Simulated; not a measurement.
# In4Mn2, PBE: a self-consistent calculation at fixed positions

Program: an electronic-structure code (development build), plane waves with its own PAW datasets. The cell is a known structure type with other elements put in, then strained and with its atoms displaced. It was generated, and needn't be a real material.

## Input

Lengths are in Å, energies in eV and positions fractional. Keys for the starting density, mixing and convergence are left out.

```yaml
crystal:
  lattice:
    - [4.249144, 0.009441, -0.013699]
    - [2.106526, -8.087483, 0.001732]
    - [0.013441, 0.004405, -4.135489]
  atoms:
    - { symbol: In, position: [0.421174, 0.171275, 0.757962] }
    - { symbol: In, position: [0.566845, 0.846591, 0.210337] }
    - { symbol: In, position: [0.73589, 0.505117, 0.835194] }
    - { symbol: In, position: [0.226291, 0.499233, 0.285802] }
    - { symbol: Mn, position: [0.118408, 0.806049, 0.730256] }
    - { symbol: Mn, position: [0.924002, 0.217036, 0.234476] }
kpoints:
  mp_grid: { grid: [5, 3, 4], shift: [0.5, 0.0, 0.0] }
magnetization:
  spin_polarized: false
scf:
  occupations: { method: fermi_dirac, width: 0.0113 }
  lower_state_search: "off"
hamiltonian:
  pseudopotentials: { kind: paw }
  xc: pbe
basis:
  ecutwfc: 420
```

## Result

- Free energy: -30183.6967 eV per cell, -5030.6161 eV per atom (its zero depends on the PAW datasets)
- Energy extrapolated to zero smearing: -30183.6909 eV per cell
- Valence electrons: 82
- k-points at the start of the run: 31
- Spin: not polarised

Electrons near each atom are the smooth valence density's integral over a sphere (radii in Å: In 1.40, Mn 1.40). The spheres may overlap, only waves up to 11 Å⁻¹ are summed, and the values aren't ionic charges.

| Atom | Electrons |
|---|---|
| In 1 | 11.36 |
| In 2 | 11.36 |
| In 3 | 11.47 |
| In 4 | 11.46 |
| Mn 5 | 13.94 |
| Mn 6 | 14.01 |

Long-wave Fourier components of the smooth valence density, as its integral over the cell times exp(-iG·r), in electrons:

| h k l | d, Å | Re | Im |
|---|---|---|---|
| 0 1 0 | 8.092 | -3.53 | -0.94 |
| 0 0 1 | 4.135 | 5.23 | -0.85 |
| 1 0 0 | 4.114 | 3.37 | -3.24 |
| 1 1 0 | 4.105 | 1.60 | -3.69 |
| 0 2 0 | 4.046 | -10.0 | 3.40 |
| 0 1 -1 | 3.686 | 6.28 | -2.86 |
| 0 1 1 | 3.679 | -8.95 | 1.00 |
| 1 -1 0 | 3.345 | -8.94 | 0.30 |
| 1 2 0 | 3.331 | -7.03 | 2.49 |
| 1 0 1 | 2.927 | 1.91 | 4.08 |
| 1 1 1 | 2.922 | -8.64 | -3.46 |
| 1 0 -1 | 2.907 | -7.04 | 10.4 |
| 1 1 -1 | 2.905 | 4.88 | -11.4 |
| 0 2 -1 | 2.895 | -1.44 | 0.77 |

This state isn't known to be the ground state.
